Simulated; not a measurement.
# PdCl, r2SCAN: a self-consistent calculation at fixed positions

Program: an electronic-structure code (development build), plane waves with its own PAW datasets. The cell is a known structure type with other elements put in, then strained and with its atoms displaced. It was generated, and needn't be a real material.

## Input

Lengths are in Å, energies in eV and positions fractional. Keys for the starting density, mixing and convergence are left out.

```yaml
crystal:
  lattice:
    - [-0.030845, 2.683164, 2.86499]
    - [2.821682, -0.003141, 2.837286]
    - [2.788387, 2.622164, 0.030155]
  atoms:
    - { symbol: Pd, position: [0.990214, 0.033803, 0.007394] }
    - { symbol: Cl, position: [0.267938, 0.17234, 0.305745] }
kpoints:
  mp_grid: { grid: [6, 6, 6], shift: [0.0, 0.0, 0.5] }
magnetization:
  spin_polarized: false
scf:
  occupations: { method: fermi_dirac }
  lower_state_search: "off"
hamiltonian:
  pseudopotentials: { kind: paw }
  xc: r2scan
basis:
  ecutwfc: 500
```

## Result

- Free energy: -8069.2224 eV per cell, -4034.6112 eV per atom (its zero depends on the PAW datasets)
- Energy extrapolated to zero smearing: -8069.1896 eV per cell
- Valence electrons: 25
- k-points at the start of the run: 108
- Spin: not polarised

Electrons near each atom are the smooth valence density's integral over a sphere (radii in Å: Pd 1.40, Cl 1.28). The spheres may overlap, only waves up to 11 Å⁻¹ are summed, and the values aren't ionic charges.

| Atom | Electrons |
|---|---|
| Pd 1 | 17.36 |
| Cl 2 | 6.45 |

Long-wave Fourier components of the smooth valence density, as its integral over the cell times exp(-iG·r), in electrons:

| h k l | d, Å | Re | Im |
|---|---|---|---|
| 1 0 0 | 3.242 | 11.9 | -3.05 |
| 0 1 0 | 3.198 | 13.6 | -5.88 |
| 1 1 1 | 3.192 | 11.9 | 1.35 |
| 0 0 1 | 3.145 | 10.8 | -4.00 |
| 1 1 0 | 2.836 | 8.07 | -2.89 |
| 0 1 1 | 2.820 | 7.61 | -3.30 |
| 1 0 1 | 2.653 | 7.97 | 1.45 |
| 1 2 1 | 2.001 | 8.01 | -2.31 |
| 1 0 -1 | 1.998 | 8.84 | 1.13 |
| 2 1 1 | 1.958 | 8.50 | -1.10 |
| 1 -1 0 | 1.955 | 7.92 | 1.24 |
| 0 1 -1 | 1.917 | 7.63 | -0.30 |
| 1 1 2 | 1.910 | 7.93 | -2.07 |
| 2 1 0 | 1.712 | 5.56 | 0.12 |

This state isn't known to be the ground state.
